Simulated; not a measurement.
# Bi4S4Br4, PBE: a self-consistent calculation at fixed positions

Program: an electronic-structure code (development build), plane waves with its own PAW datasets. The cell is a slab in vacuum. It was generated, and needn't be a real material.

## Input

Lengths are in Å, energies in eV and positions fractional. Keys for the starting density, mixing and convergence are left out.

```yaml
crystal:
  lattice:
    - [8.025897, 0.0, 0.0]
    - [0.148721, -4.1936, 0.0]
    - [0.0, 0.0, 23.15865109]
  atoms:
    - { symbol: Bi, position: [0.149397, 0.218445, 0.68029292] }
    - { symbol: Bi, position: [0.921227, 0.714133, 0.5547891] }
    - { symbol: Bi, position: [0.632822, 0.22939, 0.3202127] }
    - { symbol: Bi, position: [0.367674, 0.704227, 0.45616208] }
    - { symbol: S, position: [0.84213, 0.204684, 0.62760803] }
    - { symbol: S, position: [0.225185, 0.751376, 0.59319993] }
    - { symbol: S, position: [0.29914, 0.256506, 0.37624922] }
    - { symbol: S, position: [0.72263, 0.729734, 0.41113959] }
    - { symbol: Br, position: [0.491149, 0.2053, 0.53500352] }
    - { symbol: Br, position: [0.53735, 0.71243, 0.68542006] }
    - { symbol: Br, position: [0.003546, 0.220505, 0.47493642] }
    - { symbol: Br, position: [0.993174, 0.703723, 0.31457994] }
kpoints:
  mp_grid: { grid: [3, 4, 1], shift: [0.0, 0.5, 0.0] }
magnetization:
  spin_polarized: false
scf:
  occupations: { method: fermi_dirac }
hamiltonian:
  pseudopotentials: { kind: paw }
  xc: pbe
basis:
  ecutwfc: 420
efield:
  axis: 3
  dipole_correction: true
```

## Result

- Free energy: -64328.3045 eV per cell, -5360.6920 eV per atom (its zero depends on the PAW datasets)
- Energy extrapolated to zero smearing: -64328.2602 eV per cell
- Valence electrons: 112
- k-points at the start of the run: 6
- Spin: not polarised

Electrons near each atom are the smooth valence density's integral over a sphere (radii in Å: Bi 1.40, S 1.32, Br 1.40). The spheres may overlap, only waves up to 11 Å⁻¹ are summed, and the values aren't ionic charges.

| Atom | Electrons |
|---|---|
| Bi 1 | 12.52 |
| Bi 2 | 12.68 |
| Bi 3 | 12.47 |
| Bi 4 | 12.56 |
| S 5 | 5.16 |
| S 6 | 5.10 |
| S 7 | 5.09 |
| S 8 | 4.95 |
| Br 9 | 6.02 |
| Br 10 | 5.92 |
| Br 11 | 6.05 |
| Br 12 | 5.92 |

Long-wave Fourier components of the smooth valence density, as its integral over the cell times exp(-iG·r), in electrons:

| h k l | d, Å | Re | Im |
|---|---|---|---|
| 0 0 1 | 23.159 | -78.0 | 1.65 |
| 0 0 2 | 11.579 | 12.7 | -2.40 |
| 1 0 0 | 8.021 | 3.00 | -3.73 |
| 0 0 3 | 7.720 | 20.5 | 2.11 |
| 1 0 1 | 7.579 | 8.57 | 15.6 |
| 1 0 -1 | 7.579 | -14.1 | -7.52 |
| 1 0 2 | 6.593 | -3.73 | -21.2 |
| 1 0 -2 | 6.593 | 7.50 | 12.6 |
| 0 0 4 | 5.790 | -5.44 | -1.23 |
| 1 0 3 | 5.562 | -12.3 | 17.4 |
| 1 0 -3 | 5.562 | 11.7 | -10.4 |
| 1 0 4 | 4.694 | 20.0 | -8.78 |
| 1 0 -4 | 4.694 | -23.0 | 4.64 |
| 0 0 5 | 4.632 | -18.5 | 0.22 |

This state isn't known to be the ground state.
